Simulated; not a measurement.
# Mn2O6La2, PBE: a self-consistent calculation at fixed positions

Program: an electronic-structure code (development build), plane waves with its own PAW datasets. The cell is a known structure type with other elements put in, at an estimated volume. It was generated, and needn't be a real material.

## Input

Lengths are in Å, energies in eV and positions fractional. Keys for the starting density, mixing and convergence are left out.

```yaml
crystal:
  lattice:
    - [4.09267057, 0.0, 0.0]
    - [0.0, 4.09267057, 0.0]
    - [0.0, 0.0, 8.18534114]
  atoms:
    - { symbol: Mn, position: [0.0, 0.0, 0.0], spin: 4.0 }
    - { symbol: Mn, position: [0.0, 0.0, 0.5], spin: 4.0 }
    - { symbol: O, position: [0.5, 0.0, 0.0] }
    - { symbol: O, position: [0.5, 0.0, 0.5] }
    - { symbol: O, position: [0.0, 0.5, 0.0] }
    - { symbol: O, position: [0.0, 0.5, 0.5] }
    - { symbol: O, position: [0.0, 0.0, 0.25] }
    - { symbol: O, position: [0.0, 0.0, 0.75] }
    - { symbol: La, position: [0.5, 0.5, 0.25] }
    - { symbol: La, position: [0.5, 0.5, 0.75] }
kpoints:
  mp_grid: { grid: [5, 5, 3], shift: [0.5, 0.5, 0.0] }
magnetization:
  spin_polarized: true
scf:
  occupations: { method: fermi_dirac }
hamiltonian:
  pseudopotentials: { kind: paw }
  xc: pbe
basis:
  ecutwfc: 420
```

## Result

- Free energy: -23712.3595 eV per cell, -2371.2360 eV per atom (its zero depends on the PAW datasets)
- Energy extrapolated to zero smearing: -23712.3407 eV per cell
- Valence electrons: 88
- k-points at the start of the run: 12
- Spin: collinear
- Total spin moment of the cell: about 8.0 μB

Electrons near each atom are the smooth valence density's integral over a sphere (radii in Å: Mn 1.40, O 0.95, La 1.40). The spheres may overlap, only waves up to 11 Å⁻¹ are summed, and the values aren't ionic charges. The spin moments are the program's own, from other spheres that don't overlap.

| Atom | Electrons | Spin moment, μB |
|---|---|---|
| Mn 1 | 14.74 | 3.36 |
| Mn 2 | 14.74 | 3.36 |
| O 3 | 5.61 | 0.04 |
| O 4 | 5.61 | 0.04 |
| O 5 | 5.61 | 0.04 |
| O 6 | 5.61 | 0.04 |
| O 7 | 5.61 | 0.04 |
| O 8 | 5.61 | 0.04 |
| La 9 | 7.97 | 0.02 |
| La 10 | 7.97 | 0.02 |

Long-wave Fourier components of the smooth valence density, as its integral over the cell times exp(-iG·r), in electrons:

| h k l | d, Å | Re | Im |
|---|---|---|---|
| 0 0 2 | 4.093 | 22.3 | 0.00 |
| 0 1 0 | 4.093 | 22.3 | 0.00 |
| 1 0 0 | 4.093 | 22.3 | 0.00 |
| 0 1 2 | 2.894 | 18.7 | 0.00 |
| 0 1 -2 | 2.894 | 18.7 | 0.00 |
| 1 0 2 | 2.894 | 18.7 | 0.00 |
| 1 0 -2 | 2.894 | 18.7 | 0.00 |
| 1 1 0 | 2.894 | 18.7 | 0.00 |
| 1 -1 0 | 2.894 | 18.7 | 0.00 |
| 1 1 2 | 2.363 | -9.60 | 0.00 |
| 1 1 -2 | 2.363 | -9.60 | 0.00 |
| 1 -1 2 | 2.363 | -9.60 | 0.00 |
| 1 -1 -2 | 2.363 | -9.60 | 0.00 |
| 0 0 4 | 2.046 | 37.0 | 0.00 |

This state isn't known to be the ground state.
